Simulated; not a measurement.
# Rh5Ti5Sb5, r2SCAN: a self-consistent calculation at fixed positions

Program: an electronic-structure code (development build), plane waves with its own PAW datasets. The cell is a slab in vacuum. It was generated, and needn't be a real material.

## Input

Lengths are in Å, energies in eV and positions fractional. Keys for the starting density, mixing and convergence are left out.

```yaml
crystal:
  lattice:
    - [4.292387, 0.0, 0.0]
    - [2.058061, 3.593331, 0.0]
    - [0.0, 0.0, 33.09789796]
  atoms:
    - { symbol: Rh, position: [0.168543, 0.154895, 0.28566548] }
    - { symbol: Rh, position: [0.488441, 0.442951, 0.39627452] }
    - { symbol: Rh, position: [0.794529, 0.790092, 0.50093938] }
    - { symbol: Rh, position: [0.140399, 0.076367, 0.60671275] }
    - { symbol: Rh, position: [0.459896, 0.398671, 0.7177975] }
    - { symbol: Ti, position: [0.495222, 0.485705, 0.31362365] }
    - { symbol: Ti, position: [0.815901, 0.777917, 0.42009497] }
    - { symbol: Ti, position: [0.179266, 0.054962, 0.52940718] }
    - { symbol: Ti, position: [0.463427, 0.392827, 0.63632833] }
    - { symbol: Ti, position: [0.811725, 0.691323, 0.74318611] }
    - { symbol: Sb, position: [0.830876, 0.837179, 0.25681389] }
    - { symbol: Sb, position: [0.142467, 0.138639, 0.36584317] }
    - { symbol: Sb, position: [0.499691, 0.397366, 0.47287589] }
    - { symbol: Sb, position: [0.816474, 0.733316, 0.58059317] }
    - { symbol: Sb, position: [0.126322, 0.064092, 0.6892342] }
kpoints:
  mp_grid: { grid: [5, 5, 1], shift: [0.0, 0.0, 0.0] }
magnetization:
  spin_polarized: false
scf:
  occupations: { method: fermi_dirac }
  lower_state_search: "off"
hamiltonian:
  pseudopotentials: { kind: paw }
  xc: r2scan
efield:
  axis: 3
  dipole_correction: true
basis:
  ecutwfc: 500
```

## Result

- Free energy: -77103.2034 eV per cell, -5140.2136 eV per atom (its zero depends on the PAW datasets)
- Energy extrapolated to zero smearing: -77103.1195 eV per cell
- Valence electrons: 220
- k-points at the start of the run: 13
- Spin: not polarised

Electrons near each atom are the smooth valence density's integral over a sphere (radii in Å: Rh 1.40, Ti 1.40, Sb 1.40). The spheres may overlap, only waves up to 11 Å⁻¹ are summed, and the values aren't ionic charges.

| Atom | Electrons |
|---|---|
| Rh 1 | 16.58 |
| Rh 2 | 16.78 |
| Rh 3 | 16.80 |
| Rh 4 | 16.76 |
| Rh 5 | 16.62 |
| Ti 6 | 10.87 |
| Ti 7 | 10.99 |
| Ti 8 | 10.97 |
| Ti 9 | 10.87 |
| Ti 10 | 10.74 |
| Sb 11 | 13.20 |
| Sb 12 | 13.40 |
| Sb 13 | 13.51 |
| Sb 14 | 13.46 |
| Sb 15 | 13.39 |

Long-wave Fourier components of the smooth valence density, as the integral over the cell of the density times exp(-iG·r), in electrons:

| h k l | d, Å | Re | Im |
|---|---|---|---|
| 0 0 1 | 33.098 | -130 | -0.67 |
| 0 0 2 | 16.549 | -15.1 | -0.13 |
| 0 0 3 | 11.033 | 41.0 | 0.21 |
| 0 0 4 | 8.274 | 17.8 | 0.93 |
| 0 0 5 | 6.620 | -24.1 | -0.21 |
| 0 0 6 | 5.516 | -23.0 | -1.85 |
| 0 0 7 | 4.728 | 23.9 | 0.66 |
| 0 0 8 | 4.137 | 31.0 | 3.37 |
| 1 0 0 | 3.725 | -1.03 | -4.01 |
| 1 0 1 | 3.701 | 4.37 | -0.51 |
| 1 0 -1 | 3.701 | 0.79 | 1.43 |
| 0 0 9 | 3.678 | -60.0 | -4.66 |
| 1 1 0 | 3.645 | -0.18 | 0.59 |
| 1 0 2 | 3.634 | -6.67 | 0.19 |

This state isn't known to be the ground state.
